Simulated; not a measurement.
# ScInAg2, a composed functional: a self-consistent calculation at fixed positions

Program: an electronic-structure code (development build), plane waves with its own PAW datasets. The cell is strained, with displaced atoms. It was generated, and needn't be a real material.

## Input

Lengths are in Å, energies in eV and positions fractional. Keys for the starting density, mixing and convergence are left out.

```yaml
crystal:
  lattice:
    - [0.034529, 3.455752, 3.468629]
    - [3.513754, -0.013803, 3.516961]
    - [3.478373, 3.468703, 0.021578]
  atoms:
    - { symbol: Sc, position: [0.450043, 0.518426, 0.521337] }
    - { symbol: In, position: [0.910228, 0.005117, 0.954743] }
    - { symbol: Ag, position: [0.294147, 0.252493, 0.267462] }
    - { symbol: Ag, position: [0.63269, 0.785656, 0.73861] }
kpoints:
  mp_grid: { grid: [5, 5, 5], shift: [0.0, 0.5, 0.5] }
magnetization:
  spin_polarized: false
scf:
  occupations: { method: gaussian, width: 0.0121 }
  lower_state_search: "off"
hamiltonian:
  pseudopotentials: { kind: paw }
  xc: { exchange: { pbe: 0.63, b88: 0.37 }, correlation: pbe }
basis:
  ecutwfc: 420
```

## Result

- Free energy: -22937.8701 eV per cell, -5734.4675 eV per atom (its zero depends on the PAW datasets)
- Energy extrapolated to zero smearing: -22937.8700 eV per cell
- Valence electrons: 62
- k-points at the start of the run: 63
- Spin: not polarised

Electrons near each atom are the smooth valence density's integral over a sphere (radii in Å: Sc 1.40, In 1.40, Ag 1.40). The spheres may overlap, only waves up to 11 Å⁻¹ are summed, and the values aren't ionic charges.

| Atom | Electrons |
|---|---|
| Sc 1 | 9.44 |
| In 2 | 11.55 |
| Ag 3 | 18.19 |
| Ag 4 | 18.13 |

Long-wave Fourier components of the smooth valence density, as the integral over the cell of the density times exp(-iG·r), in electrons:

| h k l | d, Å | Re | Im |
|---|---|---|---|
| 0 1 0 | 4.052 | 4.80 | 0.23 |
| 1 1 1 | 4.030 | 12.8 | 7.64 |
| 0 0 1 | 3.997 | -1.37 | 3.73 |
| 1 0 0 | 3.978 | -13.5 | -0.68 |
| 1 1 0 | 3.481 | -11.2 | 2.90 |
| 0 1 1 | 3.478 | -12.5 | 4.21 |
| 1 0 1 | 3.469 | -9.91 | 2.81 |
| 1 2 1 | 2.486 | 29.4 | 3.55 |
| 0 1 -1 | 2.467 | 31.9 | -3.93 |
| 1 -1 0 | 2.456 | 26.1 | 11.6 |
| 1 1 2 | 2.456 | 25.5 | 6.37 |
| 2 1 1 | 2.448 | 16.7 | 11.5 |
| 1 0 -1 | 2.436 | 29.1 | 8.67 |
| 1 2 0 | 2.115 | 5.41 | 2.04 |

This state isn't known to be the ground state.
